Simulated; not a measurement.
# Bi2Au4, PBE: a self-consistent calculation at fixed positions

Program: an electronic-structure code (development build), plane waves with its own PAW datasets. The cell matches entry 9013900 of the Crystallography Open Database, at 1.025 times its volume per atom.

## Input

Lengths are in Å, energies in eV and positions fractional. Keys for the starting density, mixing and convergence are left out.

```yaml
crystal:
  lattice:
    - [0.0, 4.004278, 4.004278]
    - [4.004278, 0.0, 4.004278]
    - [4.004278, 4.004278, 0.0]
  atoms:
    - { symbol: Bi, position: [0.0, 0.0, 0.0] }
    - { symbol: Bi, position: [0.25, 0.25, 0.25] }
    - { symbol: Au, position: [0.625, 0.625, 0.625] }
    - { symbol: Au, position: [0.125, 0.625, 0.625] }
    - { symbol: Au, position: [0.625, 0.625, 0.125] }
    - { symbol: Au, position: [0.625, 0.125, 0.625] }
kpoints:
  mp_grid: { grid: [4, 4, 4], shift: [0.0, 0.0, 0.0] }
magnetization:
  spin_polarized: false
scf:
  occupations: { method: fermi_dirac }
  lower_state_search: "off"
hamiltonian:
  pseudopotentials: { kind: paw }
  xc: pbe
basis:
  ecutwfc: 420
```

## Result

- Free energy: -77390.7897 eV per cell, -12898.4649 eV per atom (its zero depends on the PAW datasets)
- Energy extrapolated to zero smearing: -77390.7683 eV per cell
- Valence electrons: 106
- k-points at the start of the run: 8
- Spin: not polarised

Electrons near each atom are the smooth valence density's integral over a sphere (radii in Å: Bi 1.40, Au 1.40). The spheres may overlap, only waves up to 11 Å⁻¹ are summed, and the values aren't ionic charges.

| Atom | Electrons |
|---|---|
| Bi 1 | 12.68 |
| Bi 2 | 12.68 |
| Au 3 | 17.85 |
| Au 4 | 17.85 |
| Au 5 | 17.85 |
| Au 6 | 17.85 |

Long-wave Fourier components of the smooth valence density, as its integral over the cell times exp(-iG·r), in electrons:

| h k l | d, Å | Re | Im |
|---|---|---|---|
| 0 0 1 | 4.624 | -10.6 | 10.6 |
| 0 1 0 | 4.624 | -10.6 | 10.6 |
| 1 0 0 | 4.624 | -10.6 | 10.6 |
| 1 1 1 | 4.624 | -10.6 | -10.6 |
| 0 1 -1 | 2.832 | 14.7 | 0.00 |
| 1 0 -1 | 2.832 | 14.7 | 0.00 |
| 1 1 2 | 2.832 | 14.7 | 0.00 |
| 1 2 1 | 2.832 | 14.7 | 0.00 |
| 1 -1 0 | 2.832 | 14.7 | 0.00 |
| 2 1 1 | 2.832 | 14.7 | 0.00 |
| 0 1 2 | 2.415 | 19.1 | 19.1 |
| 0 2 1 | 2.415 | 19.1 | 19.1 |
| 1 0 2 | 2.415 | 19.1 | 19.1 |
| 1 1 -1 | 2.415 | 19.1 | -19.1 |

This state isn't known to be the ground state.
